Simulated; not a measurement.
# Cs8F6Na, r2SCAN: a self-consistent calculation at fixed positions

Program: an electronic-structure code (development build), plane waves with its own PAW datasets. The system is an isolated atom, molecule or cluster in a periodic box.

## Input

Lengths are in Å, energies in eV and positions fractional. Keys for the starting density, mixing and convergence are left out.

```yaml
crystal:
  lattice:
    - [16.36002, 0.0, 0.0]
    - [0.0, 15.77234, 0.0]
    - [0.0, 0.0, 15.089585]
  atoms:
    - { symbol: Cs, position: [0.281007227, 0.479143941, 0.498821143] }
    - { symbol: Cs, position: [0.447423501, 0.377293774, 0.310034944] }
    - { symbol: F, position: [0.573364633, 0.62116471, 0.485725598] }
    - { symbol: Cs, position: [0.572848351, 0.601468659, 0.304666025] }
    - { symbol: Cs, position: [0.413915957, 0.708522403, 0.475388513] }
    - { symbol: F, position: [0.433118156, 0.378480671, 0.50134117] }
    - { symbol: Cs, position: [0.585923188, 0.291477597, 0.512767101] }
    - { symbol: Cs, position: [0.433067124, 0.384668597, 0.695333975] }
    - { symbol: F, position: [0.422734265, 0.547867417, 0.382783782] }
    - { symbol: F, position: [0.414794823, 0.557305514, 0.598381042] }
    - { symbol: F, position: [0.58974337, 0.448787223, 0.60869656] }
    - { symbol: F, position: [0.585497528, 0.448263197, 0.402318161] }
    - { symbol: Na, position: [0.498525056, 0.500454033, 0.496961553] }
    - { symbol: Cs, position: [0.566536814, 0.622768695, 0.67906855] }
    - { symbol: Cs, position: [0.718992773, 0.530545804, 0.498298474] }
kpoints:
  mp_grid: { grid: [1, 1, 1], shift: [0.0, 0.0, 0.0] }
magnetization:
  spin_polarized: false
scf:
  occupations: { method: fermi_dirac }
  lower_state_search: "off"
hamiltonian:
  pseudopotentials: { kind: paw }
  xc: r2scan
total_charge: 1
basis:
  ecutwfc: 500
```

## Result

- Free energy: -51847.7875 eV per cell, -3456.5192 eV per atom (its zero depends on the PAW datasets)
- Energy extrapolated to zero smearing: -51847.7287 eV per cell
- Valence electrons: 122
- k-points at the start of the run: 1
- Spin: not polarised

Electrons near each atom are the smooth valence density's integral over a sphere (radii in Å: Cs 1.40, F 0.96, Na 1.40). The spheres may overlap, only waves up to 11 Å⁻¹ are summed, and the values aren't ionic charges.

| Atom | Electrons |
|---|---|
| Cs 1 | 6.67 |
| Cs 2 | 6.68 |
| F 3 | 6.72 |
| Cs 4 | 6.69 |
| Cs 5 | 6.67 |
| F 6 | 6.71 |
| Cs 7 | 6.68 |
| Cs 8 | 6.67 |
| F 9 | 6.71 |
| F 10 | 6.70 |
| F 11 | 6.69 |
| F 12 | 6.72 |
| Na 13 | 8.59 |
| Cs 14 | 6.67 |
| Cs 15 | 6.68 |

Long-wave Fourier components of the smooth valence density, as its integral over the cell times exp(-iG·r), in electrons:

| h k l | d, Å | Re | Im |
|---|---|---|---|
| 1 0 0 | 16.360 | -94.8 | 1.61 |
| 0 1 0 | 15.772 | -91.9 | 0.03 |
| 0 0 1 | 15.090 | -90.9 | -1.98 |
| 1 1 0 | 11.355 | 67.4 | -0.82 |
| 1 -1 0 | 11.355 | 72.3 | -1.95 |
| 1 0 1 | 11.092 | 68.4 | 0.70 |
| 1 0 -1 | 11.092 | 68.3 | -3.17 |
| 0 1 1 | 10.903 | 70.1 | 1.21 |
| 0 1 -1 | 10.903 | 66.8 | -2.33 |
| 1 1 1 | 9.073 | -53.2 | -0.98 |
| 1 1 -1 | 9.073 | -49.7 | 3.04 |
| 1 -1 1 | 9.073 | -47.9 | -0.51 |
| 1 -1 -1 | 9.073 | -48.9 | 2.33 |
| 2 0 0 | 8.180 | 44.7 | -2.10 |

This state isn't known to be the ground state.
